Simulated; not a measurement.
# ZnS5, BLYP: a self-consistent calculation at fixed positions

Program: an electronic-structure code (development build), plane waves with its own PAW datasets. The system is an isolated atom, molecule or cluster in a periodic box.

## Input

Lengths are in Å, energies in eV and positions fractional. Keys for the starting density, mixing and convergence are left out.

```yaml
crystal:
  lattice:
    - [11.025941, 0.0, 0.0]
    - [0.0, 10.857411, 0.0]
    - [0.0, 0.0, 11.387707]
  atoms:
    - { symbol: Zn, position: [0.504771289, 0.548831486, 0.491637512] }
    - { symbol: S, position: [0.647007322, 0.641528138, 0.471942178] }
    - { symbol: S, position: [0.352992678, 0.627206172, 0.58433503] }
    - { symbol: S, position: [0.480957102, 0.358471862, 0.467385919] }
    - { symbol: S, position: [0.564811156, 0.505565063, 0.658221237] }
    - { symbol: S, position: [0.427053753, 0.566724033, 0.341778763] }
kpoints:
  mp_grid: { grid: [1, 1, 1], shift: [0.0, 0.0, 0.0] }
magnetization:
  spin_polarized: false
scf:
  occupations: { method: gaussian, width: 0.1404 }
  lower_state_search: "off"
hamiltonian:
  pseudopotentials: { kind: paw }
  xc: blyp
basis:
  ecutwfc: 420
```

## Result

- Free energy: -7851.7761 eV per cell, -1308.6294 eV per atom (its zero depends on the PAW datasets)
- Energy extrapolated to zero smearing: -7851.6841 eV per cell
- Valence electrons: 42
- k-points at the start of the run: 1
- Spin: not polarised

Electrons near each atom are the smooth valence density's integral over a sphere (radii in Å: Zn 1.40, S 1.32). The spheres may overlap, only waves up to 11 Å⁻¹ are summed, and the values aren't ionic charges.

| Atom | Electrons |
|---|---|
| Zn 1 | 13.40 |
| S 2 | 5.36 |
| S 3 | 5.01 |
| S 4 | 5.07 |
| S 5 | 5.06 |
| S 6 | 5.25 |

Long-wave Fourier components of the smooth valence density, as its integral over the cell times exp(-iG·r), in electrons:

| h k l | d, Å | Re | Im |
|---|---|---|---|
| 0 0 1 | 11.388 | -33.7 | 0.10 |
| 1 0 0 | 11.026 | -34.0 | -0.61 |
| 0 1 0 | 10.857 | -32.7 | 9.96 |
| 1 0 1 | 7.921 | 26.6 | 0.44 |
| 1 0 -1 | 7.921 | 28.3 | -0.61 |
| 0 1 1 | 7.858 | 25.6 | -8.29 |
| 0 1 -1 | 7.858 | 26.2 | -7.58 |
| 1 1 0 | 7.736 | 27.1 | -5.71 |
| 1 -1 0 | 7.736 | 27.2 | 6.58 |
| 1 1 1 | 6.399 | -19.5 | 5.87 |
| 1 1 -1 | 6.399 | -22.4 | 3.59 |
| 1 -1 1 | 6.399 | -20.9 | -6.12 |
| 1 -1 -1 | 6.399 | -23.8 | -3.44 |
| 0 0 2 | 5.694 | 17.9 | 0.50 |

This state isn't known to be the ground state.
